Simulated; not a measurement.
# UO2, r2SCAN +U: a self-consistent calculation at fixed positions

Program: an electronic-structure code (development build), plane waves with its own PAW datasets. The cell is a known structure type with other elements put in, at an estimated volume. It was generated, and needn't be a real material.

## Input

Lengths are in Å, energies in eV and positions fractional. Keys for the starting density, mixing and convergence are left out.

```yaml
crystal:
  lattice:
    - [0.0, 2.7645133, 2.7645133]
    - [2.7645133, 0.0, 2.7645133]
    - [2.7645133, 2.7645133, 0.0]
  symmetry: { detect: false, time_reversal: true }
  atoms:
    - { symbol: U, position: [0.0, 0.0, 0.0], spin: 2.0 }
    - { symbol: O, position: [0.25, 0.25, 0.25] }
    - { symbol: O, position: [0.75, 0.75, 0.75] }
kpoints:
  mp_grid: { grid: [6, 6, 6], shift: [0.0, 0.0, 0.0] }
magnetization:
  spin_polarized: true
scf:
  occupations: { method: fermi_dirac, width: 0.0539 }
hamiltonian:
  pseudopotentials: { kind: paw }
  xc: r2scan
  hubbard:
    projectors: all-electron-ortho-atomic
    sites: [{ species: U, l: f, u_eff: 4.27 }]
basis:
  ecutwfc: 500
```

## Result

- Free energy: -15240.6656 eV per cell, -5080.2219 eV per atom (its zero depends on the PAW datasets)
- Energy extrapolated to zero smearing: -15240.6656 eV per cell
- Valence electrons: 26
- k-points at the start of the run: 112
- Spin: collinear
- Total spin moment of the cell: about 2.0 μB

Electrons near each atom are the smooth valence density's integral over a sphere (radii in Å: U 1.40, O 0.95). The spheres may overlap, only waves up to 11 Å⁻¹ are summed, and the values aren't ionic charges. The spin moments are the program's own, from other spheres that don't overlap.

| Atom | Electrons | Spin moment, μB |
|---|---|---|
| U 1 | 10.76 | 1.76 |
| O 2 | 5.78 | -0.01 |
| O 3 | 5.78 | -0.01 |

Eigenvalues of the Hubbard occupation matrices (spin up; spin down):

- U 1 5f: 0.03 0.04 0.04 0.05 0.10 1.00 1.00; 0.02 0.02 0.03 0.03 0.04 0.04 0.10

Long-wave Fourier components of the smooth valence density, as the integral over the cell of the density times exp(-iG·r), in electrons:

| h k l | d, Å | Re | Im |
|---|---|---|---|
| 0 1 0 | 3.192 | 6.02 | 0.00 |
| 1 0 0 | 3.192 | 6.04 | 0.00 |
| 0 0 1 | 3.192 | 6.02 | 0.00 |
| 1 1 1 | 3.192 | 6.04 | 0.00 |
| 0 1 1 | 2.764 | -3.94 | 0.00 |
| 1 0 1 | 2.764 | -3.97 | 0.00 |
| 1 1 0 | 2.764 | -3.97 | 0.00 |
| 1 -1 0 | 1.955 | 7.79 | 0.00 |
| 0 1 -1 | 1.955 | 7.78 | 0.00 |
| 1 0 -1 | 1.955 | 7.80 | 0.00 |
| 1 2 1 | 1.955 | 7.79 | 0.00 |
| 2 1 1 | 1.955 | 7.91 | 0.00 |
| 1 1 2 | 1.955 | 7.80 | 0.00 |
| 1 -1 1 | 1.667 | 0.78 | 0.00 |

This state isn't known to be the ground state. An open f shell has many self-consistent states, and a run often ends in a higher one.
